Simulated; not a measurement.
# Pt6Si3Lu3, r2SCAN: a self-consistent calculation at fixed positions

Program: an electronic-structure code (development build), plane waves with its own PAW datasets. The cell is a known structure type with other elements put in, then strained and with its atoms displaced. It was generated, and needn't be a real material.

## Input

Lengths are in Å, energies in eV and positions fractional. Keys for the starting density, mixing and convergence are left out.

```yaml
crystal:
  lattice:
    - [5.480498, -0.000398, -2.6e-05]
    - [-2.740593, 4.746048, -0.000462]
    - [-3.7e-05, -0.000788, 7.871961]
  atoms:
    - { symbol: Pt, position: [0.146894, 0.29458, 0.0049] }
    - { symbol: Pt, position: [0.835119, 0.153337, 0.343642] }
    - { symbol: Pt, position: [0.696287, 0.853999, 0.673592] }
    - { symbol: Pt, position: [0.859679, 0.709343, 0.01403] }
    - { symbol: Pt, position: [0.148101, 0.862331, 0.324501] }
    - { symbol: Pt, position: [0.286646, 0.166875, 0.660437] }
    - { symbol: Si, position: [0.533643, 0.047639, 0.515748] }
    - { symbol: Si, position: [0.464372, 0.463604, 0.832912] }
    - { symbol: Si, position: [0.0204, 0.475843, 0.167756] }
    - { symbol: Lu, position: [0.497956, 0.992861, 0.979951] }
    - { symbol: Lu, position: [0.507903, 0.500786, 0.340309] }
    - { symbol: Lu, position: [0.993653, 0.500916, 0.663126] }
kpoints:
  mp_grid: { grid: [4, 4, 3], shift: [0.0, 0.0, 0.5] }
magnetization:
  spin_polarized: false
scf:
  occupations: { method: fermi_dirac, width: 0.027 }
  lower_state_search: "off"
hamiltonian:
  pseudopotentials: { kind: paw }
  xc: r2scan
basis:
  ecutwfc: 500
```

## Result

- Free energy: -121375.6284 eV per cell, -10114.6357 eV per atom (its zero depends on the PAW datasets)
- Energy extrapolated to zero smearing: -121375.6230 eV per cell
- Valence electrons: 195
- k-points at the start of the run: 26
- Spin: not polarised

Electrons near each atom are the smooth valence density's integral over a sphere (radii in Å: Pt 1.40, Si 1.40, Lu 1.40). The spheres may overlap, only waves up to 11 Å⁻¹ are summed, and the values aren't ionic charges.

| Atom | Electrons |
|---|---|
| Pt 1 | 17.75 |
| Pt 2 | 17.66 |
| Pt 3 | 17.47 |
| Pt 4 | 17.28 |
| Pt 5 | 17.26 |
| Pt 6 | 17.68 |
| Si 7 | 5.78 |
| Si 8 | 5.80 |
| Si 9 | 5.85 |
| Lu 10 | 22.83 |
| Lu 11 | 22.83 |
| Lu 12 | 22.87 |

Long-wave Fourier components of the smooth valence density, as its integral over the cell times exp(-iG·r), in electrons:

| h k l | d, Å | Re | Im |
|---|---|---|---|
| 0 0 1 | 7.872 | -1.62 | 1.66 |
| 1 -1 0 | 4.746 | 3.25 | 0.36 |
| 1 0 0 | 4.746 | 2.73 | 1.32 |
| 0 1 0 | 4.746 | 2.70 | -2.32 |
| 1 -1 1 | 4.065 | -10.1 | -10.7 |
| 0 1 -1 | 4.065 | 12.7 | 2.22 |
| 1 -1 -1 | 4.065 | -2.12 | 12.2 |
| 1 0 -1 | 4.065 | -5.03 | -9.68 |
| 1 0 1 | 4.064 | -3.61 | 4.05 |
| 0 1 1 | 4.064 | 15.0 | 5.53 |
| 0 0 2 | 3.936 | 1.63 | 1.84 |
| 0 1 -2 | 3.030 | 14.2 | -7.49 |
| 1 -1 2 | 3.030 | -8.65 | 10.2 |
| 1 0 -2 | 3.030 | -5.93 | 22.2 |

This state isn't known to be the ground state.
